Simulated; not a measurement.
# RbSiH4, PBE0: a self-consistent calculation at fixed positions

Program: an electronic-structure code (development build), plane waves with its own PAW datasets. The cell is a known structure type with other elements put in, then strained and with its atoms displaced. It was generated, and needn't be a real material.

## Input

Lengths are in Å, energies in eV and positions fractional. Keys for the starting density, mixing and convergence are left out.

```yaml
crystal:
  lattice:
    - [2.734694, 2.719451, -0.013616]
    - [2.749051, -2.734461, -0.026692]
    - [0.029359, -0.009958, -4.152698]
  atoms:
    - { symbol: Rb, position: [0.999199, 0.002031, 0.996046] }
    - { symbol: Si, position: [0.502142, 0.491681, 0.502439] }
    - { symbol: H, position: [0.498146, 0.260586, 0.679852] }
    - { symbol: H, position: [0.51222, 0.737856, 0.67194] }
    - { symbol: H, position: [0.262646, 0.498112, 0.320145] }
    - { symbol: H, position: [0.738856, 0.505411, 0.329636] }
kpoints:
  mp_grid: { grid: [3, 3, 3], shift: [0, 0, 0] }
magnetization:
  spin_polarized: false
scf:
  occupations: { method: fermi_dirac }
hamiltonian:
  pseudopotentials: { kind: paw }
  xc: pbe0
basis:
  ecutwfc: 420
```

## Result

The hybrid ran on the mesh above. Its free energy and density were then corrected to a 5×5×4 mesh, by adding the change that a PBE run showed between the two meshes.

- Free energy: -3961.8823 eV per cell, -660.3137 eV per atom (its zero depends on the PAW datasets)
- Valence electrons: 17
- k-points at the start of the run: 14
- Spin: not polarised

Electrons near each atom are the smooth valence density's integral over a sphere (radii in Å: Rb 1.40, Si 1.40, H 0.66). The spheres may overlap, only waves up to 11 Å⁻¹ are summed, and the values aren't ionic charges.

| Atom | Electrons |
|---|---|
| Rb 1 | 7.57 |
| Si 2 | 5.55 |
| H 3 | 0.98 |
| H 4 | 0.95 |
| H 5 | 0.94 |
| H 6 | 0.98 |

Long-wave Fourier components of the smooth valence density, as its integral over the cell times exp(-iG·r), in electrons:

| h k l | d, Å | Re | Im |
|---|---|---|---|
| 0 0 1 | 4.152 | 2.17 | 0.18 |
| 0 1 0 | 3.877 | 1.74 | -0.14 |
| 1 0 0 | 3.857 | 1.74 | 0.11 |
| 0 1 1 | 2.853 | 5.61 | 1.27 |
| 1 0 1 | 2.835 | 5.47 | -1.21 |
| 1 0 -1 | 2.816 | 5.52 | 1.08 |
| 0 1 -1 | 2.815 | 5.42 | -1.35 |
| 1 1 0 | 2.742 | 4.59 | -0.01 |
| 1 -1 0 | 2.727 | 4.76 | -0.01 |
| 1 1 1 | 2.303 | 2.18 | 0.08 |
| 1 -1 -1 | 2.284 | 2.05 | -0.01 |
| 1 -1 1 | 2.274 | 2.11 | 0.17 |
| 1 1 -1 | 2.273 | 2.16 | 0.00 |
| 0 0 2 | 2.076 | 0.93 | 0.11 |

This state isn't known to be the ground state.
